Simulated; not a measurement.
# O6WY2Ni, r2SCAN +U: a self-consistent calculation at fixed positions

Program: an electronic-structure code (development build), plane waves with its own PAW datasets. The cell is a known structure type with other elements put in, then strained and with its atoms displaced. It was generated, and needn't be a real material.

## Input

Lengths are in Å, energies in eV and positions fractional. Keys for the starting density, mixing and convergence are left out.

```yaml
crystal:
  lattice:
    - [0.013201, 5.305262, -0.02309]
    - [5.292145, 0.013201, 0.01648]
    - [2.64094, 2.675671, -3.781143]
  atoms:
    - { symbol: O, position: [0.233821, 0.286207, 0.994765] }
    - { symbol: O, position: [0.28839, 0.771113, 0.999287] }
    - { symbol: O, position: [0.781267, 0.71875, 0.996888] }
    - { symbol: O, position: [0.705822, 0.222333, 0.005132] }
    - { symbol: O, position: [0.256701, 0.252349, 0.488873] }
    - { symbol: O, position: [0.754421, 0.747997, 0.499898] }
    - { symbol: W, position: [0.496425, 0.499979, 0.001697] }
    - { symbol: "Y", position: [0.741983, 0.25883, 0.498051] }
    - { symbol: "Y", position: [0.253268, 0.752526, 0.497057] }
    - { symbol: Ni, position: [0.99578, 0.996017, 0.007361] }
kpoints:
  mp_grid: { grid: [4, 4, 5], shift: [0.5, 0.5, 0.0] }
magnetization:
  spin_polarized: false
scf:
  occupations: { method: fermi_dirac }
  lower_state_search: "off"
hamiltonian:
  pseudopotentials: { kind: paw }
  xc: r2scan
  hubbard:
    projectors: all-electron-ortho-atomic
    sites:
      - { species: Ni, l: d, u_eff: 4.14 }
      - { species: W, l: d, u_eff: 2.39 }
total_charge: -1
basis:
  ecutwfc: 500
```

## Result

- Free energy: -27357.3561 eV per cell, -2735.7356 eV per atom (its zero depends on the PAW datasets)
- Energy extrapolated to zero smearing: -27357.2309 eV per cell
- Valence electrons: 91
- k-points at the start of the run: 40
- Spin: not polarised

Electrons near each atom are the smooth valence density's integral over a sphere (radii in Å: O 0.95, W 1.40, Y 1.40, Ni 1.38). The spheres may overlap, only waves up to 11 Å⁻¹ are summed, and the values aren't ionic charges.

| Atom | Electrons |
|---|---|
| O 1 | 5.94 |
| O 2 | 5.96 |
| O 3 | 5.91 |
| O 4 | 5.94 |
| O 5 | 5.91 |
| O 6 | 5.90 |
| W 7 | 14.85 |
| Y 8 | 8.91 |
| Y 9 | 8.92 |
| Ni 10 | 19.01 |

Eigenvalues of the Hubbard occupation matrices (for one spin):

- W 7 5d: 0.35 0.37 0.39 0.41 0.59
- Ni 10 3d: 0.49 0.93 0.97 0.98 0.98

Long-wave Fourier components of the smooth valence density, as its integral over the cell times exp(-iG·r), in electrons:

| h k l | d, Å | Re | Im |
|---|---|---|---|
| 1 0 1 | 4.360 | 4.96 | -0.44 |
| 0 1 0 | 4.347 | 4.61 | 0.47 |
| 1 0 0 | 4.324 | 3.93 | 0.08 |
| 0 1 1 | 4.322 | 5.05 | -0.27 |
| 0 0 1 | 3.778 | 21.0 | -1.22 |
| 1 1 1 | 3.756 | 20.2 | 0.85 |
| 1 -1 0 | 3.737 | 20.4 | -1.08 |
| 1 -1 1 | 2.671 | 19.5 | 0.20 |
| 1 1 2 | 2.666 | 19.5 | -0.55 |
| 1 1 0 | 2.661 | 19.4 | 1.75 |
| 2 0 1 | 2.652 | 21.1 | 0.80 |
| 0 2 1 | 2.646 | 20.8 | -0.45 |
| 1 -1 -1 | 2.643 | 19.3 | 1.17 |
| 1 0 2 | 2.283 | 6.52 | -0.76 |

This state isn't known to be the ground state.
